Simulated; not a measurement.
# CuV, r2SCAN: a self-consistent calculation at fixed positions

Program: an electronic-structure code (development build), plane waves with its own PAW datasets. The system is an isolated atom, molecule or cluster in a periodic box.

## Input

Lengths are in Å, energies in eV and positions fractional. Keys for the starting density, mixing and convergence are left out.

```yaml
crystal:
  lattice:
    - [13.86279, 0.0, 0.0]
    - [0.0, 13.095351, 0.0]
    - [0.0, 0.0, 11.913712]
  atoms:
    - { symbol: Cu, position: [0.369268614, 0.618173988, 0.5629432], spin: 1.19 }
    - { symbol: V, position: [0.630731386, 0.381826012, 0.4370568], spin: -3.0 }
kpoints:
  mp_grid: { grid: [1, 1, 1], shift: [0.0, 0.0, 0.0] }
magnetization:
  spin_polarized: true
scf:
  occupations: { method: gaussian, width: 0.0924 }
  lower_state_search: "off"
hamiltonian:
  pseudopotentials: { kind: paw }
  xc: r2scan
basis:
  ecutwfc: 500
```

## Result

- Free energy: -9539.8522 eV per cell, -4769.9261 eV per atom (its zero depends on the PAW datasets)
- Valence electrons: 32
- Spin: collinear
- Total spin moment of the cell: about -4.0 μB

Electrons near each atom are the smooth valence density's integral over a sphere (radii in Å: Cu 1.40, V 1.40). The spheres may overlap, only waves up to 11 Å⁻¹ are summed, and the values aren't ionic charges. The spin moments are the program's own, from other spheres that don't overlap.

| Atom | Electrons | Spin moment, μB |
|---|---|---|
| Cu 1 | 17.95 | 0.73 |
| V 2 | 11.65 | -4.55 |

Long-wave Fourier components of the smooth valence density, as its integral over the cell times exp(-iG·r), in electrons:

| h k l | d, Å | Re | Im |
|---|---|---|---|
| 1 0 0 | 13.863 | -21.4 | -4.58 |
| 0 1 0 | 13.095 | -23.1 | 4.23 |
| 0 0 1 | 11.914 | -28.7 | 2.42 |
| 1 1 0 | 9.520 | 30.6 | 0.49 |
| 1 -1 0 | 9.520 | 0.24 | 6.27 |
| 1 0 1 | 9.036 | 27.8 | 2.60 |
| 1 0 -1 | 9.036 | 10.6 | 5.89 |
| 0 1 1 | 8.812 | 12.8 | -5.71 |
| 0 1 -1 | 8.812 | 28.6 | -2.14 |
| 1 1 1 | 7.437 | -28.4 | 1.97 |
| 1 1 -1 | 7.437 | -26.6 | -2.89 |
| 1 -1 1 | 7.437 | -11.7 | -5.81 |
| 1 -1 -1 | 7.437 | 11.3 | -5.83 |
| 2 0 0 | 6.931 | -2.11 | 6.29 |

This state isn't known to be the ground state. It didn't hold when the run was restarted.
